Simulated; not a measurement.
# Br8PdGa2, a composed functional: a self-consistent calculation at fixed positions

Program: an electronic-structure code (development build), plane waves with its own PAW datasets. The cell is strained, with displaced atoms. It was generated, and needn't be a real material.

## Input

Lengths are in Å, energies in eV and positions fractional. Keys for the starting density, mixing and convergence are left out.

```yaml
crystal:
  lattice:
    - [6.476411, 4.028066, -0.029204]
    - [6.426726, -3.950118, 0.016023]
    - [0.580151, 0.043742, -7.256035]
  atoms:
    - { symbol: Br, position: [0.375078, 0.887081, 0.814752] }
    - { symbol: Br, position: [0.124034, 0.647734, 0.172926] }
    - { symbol: Br, position: [0.697189, 0.110389, 0.115582] }
    - { symbol: Br, position: [0.876567, 0.344356, 0.829209] }
    - { symbol: Br, position: [0.415678, 0.369578, 0.727445] }
    - { symbol: Br, position: [0.691386, 0.563791, 0.276783] }
    - { symbol: Pd, position: [0.006606, 0.017471, 0.007359] }
    - { symbol: Br, position: [0.164949, 0.158691, 0.397742] }
    - { symbol: Br, position: [0.840951, 0.836367, 0.670741] }
    - { symbol: Ga, position: [0.204326, 0.216805, 0.639683] }
    - { symbol: Ga, position: [0.741083, 0.79262, 0.348902] }
kpoints:
  mp_grid: { grid: [3, 3, 3], shift: [0.0, 0.0, 0.5] }
magnetization:
  spin_polarized: false
scf:
  occupations: { method: cold, width: 0.0673 }
  lower_state_search: "off"
hamiltonian:
  pseudopotentials: { kind: paw }
  xc: { exchange: r2scan, correlation: pbe }
basis:
  ecutwfc: 500
```

## Result

- Free energy: -36908.7103 eV per cell, -3355.3373 eV per atom (its zero depends on the PAW datasets)
- Energy extrapolated to zero smearing: -36908.7103 eV per cell
- Valence electrons: 100
- k-points at the start of the run: 14
- Spin: not polarised

Electrons near each atom are the smooth valence density's integral over a sphere (radii in Å: Br 1.40, Pd 1.40, Ga 1.40). The spheres may overlap, only waves up to 11 Å⁻¹ are summed, and the values aren't ionic charges.

| Atom | Electrons |
|---|---|
| Br 1 | 6.07 |
| Br 2 | 6.00 |
| Br 3 | 6.20 |
| Br 4 | 6.09 |
| Br 5 | 6.06 |
| Br 6 | 6.32 |
| Pd 7 | 17.18 |
| Br 8 | 6.53 |
| Br 9 | 6.00 |
| Ga 10 | 12.46 |
| Ga 11 | 12.01 |

Long-wave Fourier components of the smooth valence density, as its integral over the cell times exp(-iG·r), in electrons:

| h k l | d, Å | Re | Im |
|---|---|---|---|
| 0 0 1 | 7.255 | 4.94 | 2.17 |
| 1 0 0 | 6.814 | 20.3 | 3.41 |
| 0 1 0 | 6.745 | 20.6 | -3.84 |
| 1 1 0 | 6.430 | -6.15 | -5.66 |
| 1 0 1 | 5.102 | 29.8 | 1.04 |
| 0 1 1 | 5.023 | 29.5 | 1.20 |
| 1 1 1 | 5.017 | 37.4 | 2.62 |
| 0 1 -1 | 4.861 | -6.78 | -2.37 |
| 1 0 -1 | 4.842 | -6.15 | 4.67 |
| 1 1 -1 | 4.630 | 25.3 | 2.77 |
| 1 -1 0 | 3.989 | 32.8 | 2.54 |
| 2 1 0 | 3.794 | 1.54 | -4.50 |
| 1 2 0 | 3.758 | -3.22 | -6.08 |
| 0 0 2 | 3.627 | -6.37 | -1.96 |

This state isn't known to be the ground state.
